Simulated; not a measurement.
# Hg3Ge2S8K2, PBE: a self-consistent calculation at fixed positions

Program: an electronic-structure code (development build), plane waves with its own PAW datasets. The cell is a slab in vacuum. It was generated, and needn't be a real material.

## Input

Lengths are in Å, energies in eV and positions fractional. Keys for the starting density, mixing and convergence are left out.

```yaml
crystal:
  lattice:
    - [9.466965, 0.0, 0.0]
    - [0.248778, 6.193127, 0.0]
    - [0.0, 0.0, 21.26252771]
  atoms:
    - { symbol: Hg, position: [0.527111, 0.668598, 0.43680312] }
    - { symbol: Hg, position: [0.517008, 0.262345, 0.58096802] }
    - { symbol: Hg, position: [0.031616, 0.504632, 0.49066594] }
    - { symbol: Ge, position: [0.288511, 0.169528, 0.46610598] }
    - { symbol: Ge, position: [0.761502, 0.676518, 0.60023568] }
    - { symbol: S, position: [0.438581, 0.230176, 0.39976432] }
    - { symbol: S, position: [0.548137, 0.804261, 0.55486942] }
    - { symbol: S, position: [0.076555, 0.252688, 0.40858639] }
    - { symbol: S, position: [0.916512, 0.777159, 0.55291237] }
    - { symbol: S, position: [0.246286, 0.791244, 0.44907608] }
    - { symbol: S, position: [0.730311, 0.669436, 0.40406741] }
    - { symbol: S, position: [0.280813, 0.228866, 0.55667206] }
    - { symbol: S, position: [0.76618, 0.346099, 0.56494806] }
    - { symbol: K, position: [0.240911, 0.736957, 0.59619794] }
    - { symbol: K, position: [0.789924, 0.102302, 0.43913246] }
kpoints:
  mp_grid: { grid: [2, 3, 1], shift: [0.0, 0.5, 0.0] }
magnetization:
  spin_polarized: false
scf:
  occupations: { method: fermi_dirac, width: 0.1313 }
  lower_state_search: "off"
hamiltonian:
  pseudopotentials: { kind: paw }
  xc: pbe
efield:
  axis: 3
  dipole_correction: true
basis:
  ecutwfc: 420
```

## Result

- Free energy: -60322.6416 eV per cell, -4021.5094 eV per atom (its zero depends on the PAW datasets)
- Energy extrapolated to zero smearing: -60322.5038 eV per cell
- Valence electrons: 154
- k-points at the start of the run: 4
- Spin: not polarised

Electrons near each atom are the smooth valence density's integral over a sphere (radii in Å: Hg 1.40, Ge 1.40, S 1.32, K 1.40). The spheres may overlap, only waves up to 11 Å⁻¹ are summed, and the values aren't ionic charges.

| Atom | Electrons |
|---|---|
| Hg 1 | 18.83 |
| Hg 2 | 18.63 |
| Hg 3 | 18.66 |
| Ge 4 | 13.70 |
| Ge 5 | 13.61 |
| S 6 | 5.37 |
| S 7 | 5.25 |
| S 8 | 5.27 |
| S 9 | 5.74 |
| S 10 | 5.18 |
| S 11 | 5.59 |
| S 12 | 5.72 |
| S 13 | 5.36 |
| K 14 | 7.84 |
| K 15 | 7.88 |

Long-wave Fourier components of the smooth valence density, as its integral over the cell times exp(-iG·r), in electrons:

| h k l | d, Å | Re | Im |
|---|---|---|---|
| 0 0 1 | 21.262 | -138 | 4.04 |
| 0 0 2 | 10.631 | 95.4 | -5.28 |
| 1 0 0 | 9.459 | -20.4 | 1.61 |
| 1 0 1 | 8.643 | 10.4 | -1.34 |
| 1 0 -1 | 8.643 | 22.4 | 2.49 |
| 0 0 3 | 7.088 | -42.1 | 2.07 |
| 1 0 2 | 7.067 | 4.49 | -2.95 |
| 1 0 -2 | 7.067 | -15.9 | -9.29 |
| 0 1 0 | 6.193 | -22.0 | 1.55 |
| 0 1 1 | 5.946 | 18.3 | -3.22 |
| 0 1 -1 | 5.946 | 21.7 | 2.26 |
| 1 0 3 | 5.672 | -19.8 | 9.31 |
| 1 0 -3 | 5.672 | 3.44 | 15.8 |
| 0 1 2 | 5.351 | -13.6 | 2.12 |

This state isn't known to be the ground state.
